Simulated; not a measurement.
# Re2Cr2F9, a composed functional: a self-consistent calculation at fixed positions

Program: an electronic-structure code (development build), plane waves with its own PAW datasets. The cell is a crystal's, with a point defect. It was generated, and needn't be a real material.

## Input

Lengths are in Å, energies in eV and positions fractional. Keys for the starting density, mixing and convergence are left out.

```yaml
crystal:
  lattice:
    - [4.430358, 3.293031, 0.016516]
    - [4.399367, -3.250734, -0.114843]
    - [3.339337, -0.123521, -6.888861]
  atoms:
    - { symbol: Re, position: [0.520597, 0.480295, 0.773721] }
    - { symbol: Re, position: [0.428269, 0.555827, 0.290889] }
    - { symbol: Cr, position: [0.001807, 0.018299, 0.97318] }
    - { symbol: Cr, position: [0.99773, 0.994007, 0.516081] }
    - { symbol: F, position: [0.903445, 0.045157, 0.764941] }
    - { symbol: F, position: [0.081448, 0.943903, 0.240142] }
    - { symbol: F, position: [0.708698, 0.30135, 0.03738] }
    - { symbol: F, position: [0.716037, 0.319239, 0.46284] }
    - { symbol: F, position: [0.269814, 0.67303, 0.955475] }
    - { symbol: F, position: [0.313325, 0.730522, 0.527005] }
    - { symbol: F, position: [0.713009, 0.792147, 0.140506] }
    - { symbol: F, position: [0.26898, 0.211404, 0.878188] }
    - { symbol: F, position: [0.761687, 0.704524, 0.642092] }
kpoints:
  mp_grid: { grid: [4, 4, 3], shift: [0.0, 0.0, 0.5] }
magnetization:
  spin_polarized: false
scf:
  occupations: { method: fermi_dirac }
  lower_state_search: "off"
hamiltonian:
  pseudopotentials: { kind: paw }
  xc: { exchange: rpbe, correlation: pbe }
total_charge: -1
basis:
  ecutwfc: 420
```

## Result

- Free energy: -35800.2607 eV per cell, -2753.8662 eV per atom (its zero depends on the PAW datasets)
- Energy extrapolated to zero smearing: -35799.8830 eV per cell
- Valence electrons: 122
- k-points at the start of the run: 26
- Spin: not polarised

Electrons near each atom are the smooth valence density's integral over a sphere (radii in Å: Re 1.40, Cr 1.40, F 0.96). The spheres may overlap, only waves up to 11 Å⁻¹ are summed, and the values aren't ionic charges.

| Atom | Electrons |
|---|---|
| Re 1 | 13.83 |
| Re 2 | 13.25 |
| Cr 3 | 14.21 |
| Cr 4 | 13.66 |
| F 5 | 6.81 |
| F 6 | 6.71 |
| F 7 | 6.70 |
| F 8 | 6.71 |
| F 9 | 6.75 |
| F 10 | 6.74 |
| F 11 | 6.73 |
| F 12 | 6.77 |
| F 13 | 6.82 |

Long-wave Fourier components of the smooth valence density, as its integral over the cell times exp(-iG·r), in electrons:

| h k l | d, Å | Re | Im |
|---|---|---|---|
| 0 0 1 | 6.847 | 4.22 | 8.02 |
| 1 0 0 | 5.104 | 4.06 | 3.33 |
| 0 1 0 | 4.973 | 5.87 | 8.18 |
| 0 1 1 | 4.798 | 11.9 | -7.39 |
| 1 0 1 | 4.713 | -1.91 | -0.93 |
| 1 1 1 | 4.369 | -5.71 | 1.67 |
| 1 1 0 | 3.950 | 58.9 | -1.87 |
| 1 0 -1 | 3.666 | 3.56 | -5.65 |
| 0 1 -1 | 3.534 | -3.78 | -8.22 |
| 1 1 2 | 3.464 | 11.5 | 12.0 |
| 0 0 2 | 3.424 | 9.51 | 4.67 |
| 0 1 2 | 3.350 | 33.1 | -10.4 |
| 1 -1 0 | 3.270 | 38.5 | 3.32 |
| 1 0 2 | 3.256 | 38.4 | -4.77 |

This state isn't known to be the ground state.
